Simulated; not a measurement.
# Ge4B2Li8, r2SCAN: a self-consistent calculation at fixed positions

Program: an electronic-structure code (development build), plane waves with its own PAW datasets. The cell is a slab in vacuum. It was generated, and needn't be a real material.

## Input

Lengths are in Å, energies in eV and positions fractional. Keys for the starting density, mixing and convergence are left out.

```yaml
crystal:
  lattice:
    - [4.374704, 0.0, 0.0]
    - [2.186828, 6.07868, 0.0]
    - [0.0, 0.0, 23.80708821]
  atoms:
    - { symbol: Ge, position: [0.576466, 0.199773, 0.35703652] }
    - { symbol: Ge, position: [0.120854, 0.082427, 0.51899564] }
    - { symbol: Ge, position: [0.360618, 0.72292, 0.48687105] }
    - { symbol: Ge, position: [0.944841, 0.554334, 0.64296348] }
    - { symbol: B, position: [0.538334, 0.238896, 0.4545527] }
    - { symbol: B, position: [0.085942, 0.162803, 0.62086182] }
    - { symbol: Li, position: [0.963284, 0.404551, 0.4284747] }
    - { symbol: Li, position: [0.561816, 0.272611, 0.58448284] }
    - { symbol: Li, position: [0.188639, 0.0014, 0.39363064] }
    - { symbol: Li, position: [0.655719, 0.9016, 0.55841616] }
    - { symbol: Li, position: [0.763059, 0.917459, 0.44646477] }
    - { symbol: Li, position: [0.242817, 0.807828, 0.60181931] }
    - { symbol: Li, position: [0.342047, 0.588027, 0.36877933] }
    - { symbol: Li, position: [0.910467, 0.48709, 0.52306697] }
kpoints:
  mp_grid: { grid: [5, 3, 1], shift: [0.5, 0.5, 0.0] }
magnetization:
  spin_polarized: false
scf:
  occupations: { method: fermi_dirac }
  lower_state_search: "off"
hamiltonian:
  pseudopotentials: { kind: paw }
  xc: r2scan
efield:
  axis: 3
  dipole_correction: true
  amplitude: 0.172
basis:
  ecutwfc: 500
```

## Result

- Free energy: -19160.1202 eV per cell, -1368.5800 eV per atom (its zero depends on the PAW datasets)
- Energy extrapolated to zero smearing: -19160.0401 eV per cell
- Valence electrons: 86
- k-points at the start of the run: 8
- Spin: not polarised

Electrons near each atom are the smooth valence density's integral over a sphere (radii in Å: Ge 1.40, B 1.15, Li 1.40). The spheres may overlap, only waves up to 11 Å⁻¹ are summed, and the values aren't ionic charges.

| Atom | Electrons |
|---|---|
| Ge 1 | 12.82 |
| Ge 2 | 13.02 |
| Ge 3 | 13.03 |
| Ge 4 | 12.57 |
| B 5 | 2.31 |
| B 6 | 2.25 |
| Li 7 | 2.66 |
| Li 8 | 2.65 |
| Li 9 | 2.73 |
| Li 10 | 2.84 |
| Li 11 | 3.11 |
| Li 12 | 2.88 |
| Li 13 | 2.57 |
| Li 14 | 2.84 |

Long-wave Fourier components of the smooth valence density, as its integral over the cell times exp(-iG·r), in electrons:

| h k l | d, Å | Re | Im |
|---|---|---|---|
| 0 0 1 | 23.807 | -70.4 | 0.18 |
| 0 0 2 | 11.903 | 34.6 | -0.57 |
| 0 0 3 | 7.936 | -2.89 | 1.08 |
| 0 1 0 | 6.079 | 3.04 | -4.15 |
| 0 0 4 | 5.952 | -6.66 | -1.40 |
| 0 1 1 | 5.890 | -15.6 | -8.09 |
| 0 1 -1 | 5.890 | 4.63 | 9.98 |
| 0 1 2 | 5.414 | 21.8 | 16.0 |
| 0 1 -2 | 5.414 | -0.90 | -3.74 |
| 0 1 3 | 4.826 | -15.7 | -12.9 |
| 0 1 -3 | 4.826 | -11.0 | -10.5 |
| 0 0 5 | 4.761 | -5.51 | 1.35 |
| 0 1 4 | 4.253 | 0.57 | 1.27 |
| 0 1 -4 | 4.253 | 21.2 | 22.5 |

This state isn't known to be the ground state.
